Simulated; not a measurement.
# O6F12H18, r2SCAN: a self-consistent calculation at fixed positions

Program: an electronic-structure code (development build), plane waves with its own PAW datasets. The cell is a slab in vacuum. It was generated, and needn't be a real material.

## Input

Lengths are in Å, energies in eV and positions fractional. Keys for the starting density, mixing and convergence are left out.

```yaml
crystal:
  lattice:
    - [5.899541, 0.0, 0.0]
    - [0.880221, -3.25122, 0.0]
    - [0.0, 0.0, 23.71146]
  atoms:
    - { symbol: O, position: [0.198985, 0.812062, 0.179096] }
    - { symbol: O, position: [0.977014, 0.242398, 0.402116] }
    - { symbol: O, position: [0.825737, 0.584866, 0.634944] }
    - { symbol: O, position: [0.566506, 0.699651, 0.103334] }
    - { symbol: O, position: [0.384847, 0.057958, 0.335233] }
    - { symbol: O, position: [0.172558, 0.485649, 0.563732] }
    - { symbol: F, position: [0.209025, 0.790453, 0.089556] }
    - { symbol: F, position: [0.035132, 0.181478, 0.322174] }
    - { symbol: F, position: [0.787387, 0.545286, 0.551784] }
    - { symbol: F, position: [0.552599, 0.752555, 0.193612] }
    - { symbol: F, position: [0.363352, 0.168181, 0.421864] }
    - { symbol: F, position: [0.164055, 0.508111, 0.644042] }
    - { symbol: F, position: [0.024322, 0.353429, 0.204585] }
    - { symbol: F, position: [0.853311, 0.74138, 0.437269] }
    - { symbol: F, position: [0.624861, 0.18696, 0.661869] }
    - { symbol: F, position: [0.731464, 0.134851, 0.073612] }
    - { symbol: F, position: [0.522713, 0.53351, 0.299165] }
    - { symbol: F, position: [0.343147, 0.909904, 0.530646] }
    - { symbol: H, position: [0.186136, 0.47026, 0.090846] }
    - { symbol: H, position: [0.984046, 0.860423, 0.317147] }
    - { symbol: H, position: [0.79092, 0.294947, 0.54363] }
    - { symbol: H, position: [0.561801, 0.019357, 0.199108] }
    - { symbol: H, position: [0.372323, 0.420881, 0.415965] }
    - { symbol: H, position: [0.161581, 0.797063, 0.654503] }
    - { symbol: H, position: [0.218173, 0.909054, 0.016011] }
    - { symbol: H, position: [0.040564, 0.267481, 0.248039] }
    - { symbol: H, position: [0.830456, 0.700047, 0.478461] }
    - { symbol: H, position: [0.85929, 0.46457, 0.199117] }
    - { symbol: H, position: [0.665276, 0.885269, 0.425823] }
    - { symbol: H, position: [0.465861, 0.298001, 0.656958] }
    - { symbol: H, position: [0.713135, 0.190334, 0.029126] }
    - { symbol: H, position: [0.531295, 0.577901, 0.259354] }
    - { symbol: H, position: [0.330885, 0.999227, 0.494627] }
    - { symbol: H, position: [0.892248, 0.016903, 0.082485] }
    - { symbol: H, position: [0.680828, 0.437815, 0.311655] }
    - { symbol: H, position: [0.508356, 0.800401, 0.538913] }
kpoints:
  mp_grid: { grid: [3, 6, 1], shift: [0.0, 0.0, 0.0] }
magnetization:
  spin_polarized: false
scf:
  occupations: { method: fermi_dirac, width: 0.0196 }
  lower_state_search: "off"
hamiltonian:
  pseudopotentials: { kind: paw }
  xc: r2scan
basis:
  ecutwfc: 500
```

## Result

- Free energy: -13350.5966 eV per cell, -370.8499 eV per atom (its zero depends on the PAW datasets)
- Energy extrapolated to zero smearing: -13350.5677 eV per cell
- Valence electrons: 138
- k-points at the start of the run: 10
- Spin: not polarised

Electrons near each atom are the smooth valence density's integral over a sphere (radii in Å: O 0.95, F 0.96, H 0.66). The spheres may overlap, only waves up to 11 Å⁻¹ are summed, and the values aren't ionic charges.

| Atom | Electrons |
|---|---|
| O 1 | 5.37 |
| O 2 | 5.38 |
| O 3 | 5.24 |
| O 4 | 5.35 |
| O 5 | 5.39 |
| O 6 | 5.37 |
| F 7 | 6.67 |
| F 8 | 6.64 |
| F 9 | 6.89 |
| F 10 | 6.85 |
| F 11 | 6.88 |
| F 12 | 6.77 |
| F 13 | 6.89 |
| F 14 | 6.82 |
| F 15 | 6.82 |
| F 16 | 6.87 |
| F 17 | 6.95 |
| F 18 | 6.98 |
| H 19 | 0.63 |
| H 20 | 0.55 |
| H 21 | 1.41 |
| H 22 | 1.15 |
| H 23 | 1.32 |
| H 24 | 0.89 |
| H 25 | 0.45 |
| H 26 | 0.74 |
| H 27 | 0.91 |
| H 28 | 1.04 |
| H 29 | 0.64 |
| H 30 | 1.18 |
| H 31 | 0.70 |
| H 32 | 1.03 |
| H 33 | 1.22 |
| H 34 | 1.04 |
| H 35 | 1.03 |
| H 36 | 1.00 |

Long-wave Fourier components of the smooth valence density, as its integral over the cell times exp(-iG·r), in electrons:

| h k l | d, Å | Re | Im |
|---|---|---|---|
| 0 0 1 | 23.712 | -35.9 | -40.6 |
| 0 0 2 | 11.856 | 4.13 | -31.8 |
| 0 0 3 | 7.904 | 4.65 | -1.49 |
| 0 0 4 | 5.928 | -24.2 | -5.00 |
| 1 0 0 | 5.694 | -0.10 | -4.06 |
| 1 0 1 | 5.537 | -12.9 | 5.05 |
| 1 0 -1 | 5.537 | 1.28 | -0.48 |
| 1 0 2 | 5.133 | 6.04 | 3.81 |
| 1 0 -2 | 5.133 | -0.18 | 0.26 |
| 0 0 5 | 4.742 | -0.07 | -7.52 |
| 1 0 3 | 4.620 | 3.76 | 6.48 |
| 1 0 -3 | 4.620 | -3.98 | 2.24 |
| 1 0 4 | 4.107 | -6.32 | 6.61 |
| 1 0 -4 | 4.107 | -1.42 | -4.30 |

This state isn't known to be the ground state.
